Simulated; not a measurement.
# Ga2ZnS4, PBE: a self-consistent calculation at fixed positions

Program: an electronic-structure code (development build), plane waves with its own PAW datasets. The cell is a known structure type with other elements put in, then strained and with its atoms displaced. It was generated, and needn't be a real material.

## Input

Lengths are in Å, energies in eV and positions fractional. Keys for the starting density, mixing and convergence are left out.

```yaml
crystal:
  lattice:
    - [0.01349, 5.161842, 0.102072]
    - [5.129963, 0.01349, 0.087091]
    - [2.493054, 2.49546, -4.864342]
  atoms:
    - { symbol: Ga, position: [0.506309, 0.491486, 0.985167] }
    - { symbol: Ga, position: [0.669977, 0.248882, 0.52723] }
    - { symbol: Zn, position: [0.99312, 0.996761, 0.012105] }
    - { symbol: S, position: [0.369826, 0.430159, 0.739416] }
    - { symbol: S, position: [0.562534, 0.151641, 0.298104] }
    - { symbol: S, position: [0.90683, 0.874423, 0.699151] }
    - { symbol: S, position: [0.180638, 0.568298, 0.243327] }
kpoints:
  mp_grid: { grid: [4, 4, 4], shift: [0.0, 0.0, 0.0] }
magnetization:
  spin_polarized: false
scf:
  occupations: { method: cold, width: 0.0746 }
  lower_state_search: "off"
hamiltonian:
  pseudopotentials: { kind: paw }
  xc: pbe
basis:
  ecutwfc: 420
```

## Result

- Free energy: -14493.7819 eV per cell, -2070.5403 eV per atom (its zero depends on the PAW datasets)
- Energy extrapolated to zero smearing: -14493.7819 eV per cell
- Valence electrons: 62
- k-points at the start of the run: 36
- Spin: not polarised

Electrons near each atom are the smooth valence density's integral over a sphere (radii in Å: Ga 1.40, Zn 1.40, S 1.32). The spheres may overlap, only waves up to 11 Å⁻¹ are summed, and the values aren't ionic charges.

| Atom | Electrons |
|---|---|
| Ga 1 | 13.32 |
| Ga 2 | 12.92 |
| Zn 3 | 11.16 |
| S 4 | 5.78 |
| S 5 | 5.87 |
| S 6 | 5.36 |
| S 7 | 5.66 |

Long-wave Fourier components of the smooth valence density, as its integral over the cell times exp(-iG·r), in electrons:

| h k l | d, Å | Re | Im |
|---|---|---|---|
| 0 0 1 | 4.954 | 7.49 | 1.98 |
| 1 0 0 | 4.649 | -7.47 | 7.26 |
| 0 1 0 | 4.616 | -2.96 | -11.6 |
| 1 0 1 | 4.506 | 1.55 | -9.79 |
| 0 1 1 | 4.495 | -3.06 | 9.27 |
| 1 1 1 | 3.645 | 9.80 | -2.06 |
| 1 -1 0 | 3.629 | 11.3 | -4.37 |
| 1 1 0 | 3.009 | 26.2 | 15.6 |
| 1 -1 -1 | 2.933 | 23.8 | -3.67 |
| 1 -1 1 | 2.922 | 25.2 | 11.8 |
| 1 1 2 | 2.868 | 25.3 | -6.82 |
| 1 0 -1 | 2.831 | 5.92 | -6.67 |
| 0 1 -1 | 2.819 | -1.67 | 9.56 |
| 0 1 2 | 2.736 | 0.39 | -10.5 |

This state isn't known to be the ground state.
